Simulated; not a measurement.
# Au2S8Cu2, PBE: a self-consistent calculation at fixed positions

Program: an electronic-structure code (development build), plane waves with its own PAW datasets. The cell is a known structure type with other elements put in, then strained and with its atoms displaced. It was generated, and needn't be a real material.

## Input

Lengths are in Å, energies in eV and positions fractional. Keys for the starting density, mixing and convergence are left out.

```yaml
crystal:
  lattice:
    - [4.025664, -0.000439, 0.000543]
    - [-0.000756, 6.943789, 0.001071]
    - [-0.437574, 0.001211, 7.538672]
  atoms:
    - { symbol: Au, position: [0.496455, 0.000533, 0.012546] }
    - { symbol: Au, position: [0.484528, 0.484141, 0.99182] }
    - { symbol: S, position: [0.116121, 0.268734, 0.674669] }
    - { symbol: S, position: [0.90083, 0.723795, 0.352882] }
    - { symbol: S, position: [0.43686, 0.028369, 0.68885] }
    - { symbol: S, position: [0.553945, 0.52491, 0.335713] }
    - { symbol: S, position: [0.579059, 0.987092, 0.302233] }
    - { symbol: S, position: [0.411356, 0.474897, 0.731053] }
    - { symbol: Cu, position: [0.978806, 0.241826, 0.353345] }
    - { symbol: Cu, position: [0.016505, 0.750051, 0.668638] }
    - { symbol: S, position: [0.175445, 0.242463, 0.070687] }
    - { symbol: S, position: [0.836219, 0.749885, 0.939613] }
kpoints:
  mp_grid: { grid: [5, 3, 3], shift: [0.0, 0.0, 0.0] }
magnetization:
  spin_polarized: false
scf:
  occupations: { method: fermi_dirac }
  lower_state_search: "off"
hamiltonian:
  pseudopotentials: { kind: paw }
  xc: pbe
basis:
  ecutwfc: 420
```

## Result

- Free energy: -46762.3562 eV per cell, -3896.8630 eV per atom (its zero depends on the PAW datasets)
- Energy extrapolated to zero smearing: -46762.3510 eV per cell
- Valence electrons: 124
- k-points at the start of the run: 23
- Spin: not polarised

Electrons near each atom are the smooth valence density's integral over a sphere (radii in Å: Au 1.40, S 1.32, Cu 1.40). The spheres may overlap, only waves up to 11 Å⁻¹ are summed, and the values aren't ionic charges.

| Atom | Electrons |
|---|---|
| Au 1 | 18.33 |
| Au 2 | 18.50 |
| S 3 | 5.78 |
| S 4 | 5.54 |
| S 5 | 5.40 |
| S 6 | 5.51 |
| S 7 | 5.50 |
| S 8 | 6.34 |
| Cu 9 | 18.44 |
| Cu 10 | 18.53 |
| S 11 | 5.78 |
| S 12 | 5.55 |

Long-wave Fourier components of the smooth valence density, as its integral over the cell times exp(-iG·r), in electrons:

| h k l | d, Å | Re | Im |
|---|---|---|---|
| 0 0 1 | 7.539 | 12.1 | 1.66 |
| 0 1 0 | 6.944 | -0.12 | -2.26 |
| 0 1 1 | 5.108 | -22.2 | -3.69 |
| 0 1 -1 | 5.107 | 22.4 | 3.19 |
| 1 0 0 | 4.019 | -0.17 | -2.04 |
| 0 0 2 | 3.769 | 6.12 | 3.15 |
| 1 0 -1 | 3.635 | -48.9 | -4.10 |
| 1 -1 0 | 3.479 | 6.59 | -0.29 |
| 1 1 0 | 3.478 | -6.58 | 3.86 |
| 0 2 0 | 3.472 | -5.42 | -0.28 |
| 1 0 1 | 3.464 | -29.2 | -1.15 |
| 0 1 2 | 3.313 | 17.1 | -8.43 |
| 0 1 -2 | 3.312 | -17.2 | 1.43 |
| 1 -1 -1 | 3.221 | -18.6 | -3.44 |

This state isn't known to be the ground state.
